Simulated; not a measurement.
# Y2Cl2Mo2O8, r2SCAN: a self-consistent calculation at fixed positions

Program: an electronic-structure code (development build), plane waves with its own PAW datasets. The cell is strained, with displaced atoms. It was generated, and needn't be a real material.

## Input

Lengths are in Å, energies in eV and positions fractional. Keys for the starting density, mixing and convergence are left out.

```yaml
crystal:
  lattice:
    - [5.397052, 3.774429, 0.059657]
    - [5.156231, -3.43391, 0.104629]
    - [1.973824, 0.107717, -6.762165]
  atoms:
    - { symbol: "Y", position: [0.232149, 0.233873, 0.881059] }
    - { symbol: "Y", position: [0.792001, 0.766453, 0.106285] }
    - { symbol: Cl, position: [0.017995, 0.00563, 0.238174] }
    - { symbol: Cl, position: [0.978597, 0.008551, 0.760907] }
    - { symbol: Mo, position: [0.371412, 0.360013, 0.255697] }
    - { symbol: Mo, position: [0.636001, 0.635378, 0.737634] }
    - { symbol: O, position: [0.291985, 0.292495, 0.533639] }
    - { symbol: O, position: [0.69287, 0.693536, 0.484105] }
    - { symbol: O, position: [0.452177, 0.455421, 0.80377] }
    - { symbol: O, position: [0.539088, 0.537081, 0.197801] }
    - { symbol: O, position: [0.510347, 0.89627, 0.840696] }
    - { symbol: O, position: [0.101925, 0.502991, 0.149293] }
    - { symbol: O, position: [0.484332, 0.101652, 0.168401] }
    - { symbol: O, position: [0.898129, 0.498119, 0.835324] }
kpoints:
  mp_grid: { grid: [3, 3, 3], shift: [0.5, 0.5, 0.5] }
magnetization:
  spin_polarized: false
scf:
  occupations: { method: cold, width: 0.2133 }
  lower_state_search: "off"
hamiltonian:
  pseudopotentials: { kind: paw }
  xc: r2scan
basis:
  ecutwfc: 500
```

## Result

- Free energy: -24386.2268 eV per cell, -1741.8733 eV per atom (its zero depends on the PAW datasets)
- Energy extrapolated to zero smearing: -24386.2268 eV per cell
- Valence electrons: 112
- k-points at the start of the run: 14
- Spin: not polarised

Electrons near each atom are the smooth valence density's integral over a sphere (radii in Å: Y 1.40, Cl 1.28, Mo 1.40, O 0.95). The spheres may overlap, only waves up to 11 Å⁻¹ are summed, and the values aren't ionic charges.

| Atom | Electrons |
|---|---|
| Y 1 | 8.76 |
| Y 2 | 8.70 |
| Cl 3 | 6.22 |
| Cl 4 | 6.23 |
| Mo 5 | 14.01 |
| Mo 6 | 14.11 |
| O 7 | 5.62 |
| O 8 | 5.75 |
| O 9 | 5.71 |
| O 10 | 5.75 |
| O 11 | 5.82 |
| O 12 | 5.74 |
| O 13 | 5.88 |
| O 14 | 5.75 |

Long-wave Fourier components of the smooth valence density, as its integral over the cell times exp(-iG·r), in electrons:

| h k l | d, Å | Re | Im |
|---|---|---|---|
| 0 0 1 | 6.792 | 17.7 | 1.35 |
| 1 0 0 | 6.045 | -16.7 | -0.50 |
| 0 1 0 | 5.715 | -17.6 | -1.10 |
| 1 1 0 | 5.081 | -23.8 | 0.34 |
| 1 0 1 | 4.949 | -5.95 | -0.46 |
| 1 1 1 | 4.709 | 18.5 | 0.74 |
| 0 1 1 | 4.703 | -6.07 | -0.42 |
| 1 0 -1 | 4.179 | 11.0 | -0.45 |
| 0 1 -1 | 4.103 | 7.56 | 0.87 |
| 1 1 -1 | 3.634 | -28.7 | 3.54 |
| 1 -1 0 | 3.598 | 42.7 | -1.11 |
| 0 0 2 | 3.396 | -29.5 | -1.63 |
| 1 1 2 | 3.248 | -4.61 | 0.44 |
| 1 0 2 | 3.200 | 14.1 | -0.35 |

This state isn't known to be the ground state.
